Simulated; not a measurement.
# Ba2P2Ag2, BLYP: a self-consistent calculation at fixed positions

Program: an electronic-structure code (development build), plane waves with its own PAW datasets. The cell is strained, with displaced atoms. It was generated, and needn't be a real material.

## Input

Lengths are in Å, energies in eV and positions fractional. Keys for the starting density, mixing and convergence are left out.

```yaml
crystal:
  lattice:
    - [2.180738, 3.874386, -0.015457]
    - [-2.200583, 3.885843, 0.00065]
    - [-0.031625, -0.016786, 8.497535]
  atoms:
    - { symbol: Ba, position: [0.979823, 0.991427, 0.993512] }
    - { symbol: Ba, position: [0.021994, 0.960498, 0.494661] }
    - { symbol: P, position: [0.294292, 0.341353, 0.251499] }
    - { symbol: P, position: [0.643104, 0.692098, 0.754994] }
    - { symbol: Ag, position: [0.356953, 0.323472, 0.734702] }
    - { symbol: Ag, position: [0.628607, 0.688768, 0.270621] }
kpoints:
  mp_grid: { grid: [5, 5, 2], shift: [0.5, 0.5, 0.5] }
magnetization:
  spin_polarized: false
scf:
  occupations: { method: methfessel_paxton, width: 0.0138 }
  lower_state_search: "off"
hamiltonian:
  pseudopotentials: { kind: paw }
  xc: blyp
basis:
  ecutwfc: 420
```

## Result

- Free energy: -28671.4251 eV per cell, -4778.5708 eV per atom (its zero depends on the PAW datasets)
- Energy extrapolated to zero smearing: -28671.4251 eV per cell
- Valence electrons: 68
- k-points at the start of the run: 25
- Spin: not polarised

Electrons near each atom are the smooth valence density's integral over a sphere (radii in Å: Ba 1.40, P 1.39, Ag 1.40). The spheres may overlap, only waves up to 11 Å⁻¹ are summed, and the values aren't ionic charges.

| Atom | Electrons |
|---|---|
| Ba 1 | 7.42 |
| Ba 2 | 7.46 |
| P 3 | 4.59 |
| P 4 | 4.61 |
| Ag 5 | 18.24 |
| Ag 6 | 18.24 |

Long-wave Fourier components of the smooth valence density, as the integral over the cell of the density times exp(-iG·r), in electrons:

| h k l | d, Å | Re | Im |
|---|---|---|---|
| 0 0 1 | 8.497 | -3.96 | 0.12 |
| 0 0 2 | 4.249 | -25.0 | 2.10 |
| 1 1 0 | 3.880 | -5.68 | 1.07 |
| 0 1 0 | 3.824 | -4.78 | 2.24 |
| 1 0 0 | 3.807 | -11.9 | -1.44 |
| 1 1 -1 | 3.535 | 22.5 | 0.44 |
| 1 1 1 | 3.524 | -20.0 | 0.86 |
| 0 1 1 | 3.493 | 22.2 | -1.71 |
| 1 0 -1 | 3.485 | -14.4 | 0.90 |
| 0 1 -1 | 3.481 | -19.4 | -0.73 |
| 1 0 1 | 3.463 | 18.4 | 1.07 |
| 1 1 -2 | 2.871 | 13.1 | 0.91 |
| 1 1 2 | 2.860 | 23.0 | 1.05 |
| 0 1 2 | 2.849 | 12.2 | 0.80 |

This state isn't known to be the ground state.
